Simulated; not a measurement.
# LaIr3B2, a composed functional: a self-consistent calculation at fixed positions

Program: an electronic-structure code (development build), plane waves with its own PAW datasets. The cell is strained, with displaced atoms. It was generated, and needn't be a real material.

## Input

Lengths are in Å, energies in eV and positions fractional. Keys for the starting density, mixing and convergence are left out.

```yaml
crystal:
  lattice:
    - [5.51977, 0.034881, -0.017187]
    - [-2.729677, 4.96443, 0.033406]
    - [-0.009661, 0.016106, 3.237728]
  atoms:
    - { symbol: La, position: [0.998915, 0.980471, 0.985355] }
    - { symbol: Ir, position: [0.525286, 0.995999, 0.481743] }
    - { symbol: Ir, position: [0.540184, 0.525643, 0.545786] }
    - { symbol: Ir, position: [0.998629, 0.431222, 0.5111] }
    - { symbol: B, position: [0.302873, 0.630106, 0.051979] }
    - { symbol: B, position: [0.590733, 0.291329, 0.078695] }
kpoints:
  mp_grid: { grid: [4, 4, 6], shift: [0.0, 0.0, 0.0] }
magnetization:
  spin_polarized: false
scf:
  occupations: { method: fermi_dirac, width: 0.1415 }
  lower_state_search: "off"
hamiltonian:
  pseudopotentials: { kind: paw }
  xc: { exchange: b88, correlation: none }
basis:
  ecutwfc: 420
```

## Result

- Free energy: -42032.3303 eV per cell, -7005.3884 eV per atom (its zero depends on the PAW datasets)
- Energy extrapolated to zero smearing: -42032.2454 eV per cell
- Valence electrons: 68
- k-points at the start of the run: 52
- Spin: not polarised

Electrons near each atom are the smooth valence density's integral over a sphere (radii in Å: La 1.40, Ir 1.40, B 1.15). The spheres may overlap, only waves up to 11 Å⁻¹ are summed, and the values aren't ionic charges.

| Atom | Electrons |
|---|---|
| La 1 | 8.39 |
| Ir 2 | 16.23 |
| Ir 3 | 16.22 |
| Ir 4 | 16.15 |
| B 5 | 2.91 |
| B 6 | 3.09 |

Long-wave Fourier components of the smooth valence density, as its integral over the cell times exp(-iG·r), in electrons:

| h k l | d, Å | Re | Im |
|---|---|---|---|
| 0 1 0 | 4.981 | -7.23 | -2.88 |
| 1 0 0 | 4.854 | -8.44 | 4.87 |
| 1 -1 0 | 4.803 | -6.85 | 5.91 |
| 0 0 1 | 3.238 | -24.1 | 1.66 |
| 1 1 0 | 2.861 | -3.79 | -4.67 |
| 1 -2 0 | 2.830 | -6.67 | -6.96 |
| 2 -1 0 | 2.760 | -3.00 | 4.46 |
| 0 1 1 | 2.727 | 9.57 | -1.04 |
| 0 1 -1 | 2.702 | 10.3 | 5.75 |
| 1 -1 -1 | 2.697 | 10.7 | -8.55 |
| 1 0 -1 | 2.694 | 10.6 | -4.19 |
| 1 0 1 | 2.693 | 9.58 | -3.94 |
| 1 -1 1 | 2.672 | 10.5 | -1.18 |
| 0 2 0 | 2.491 | 22.6 | 4.07 |

This state isn't known to be the ground state.
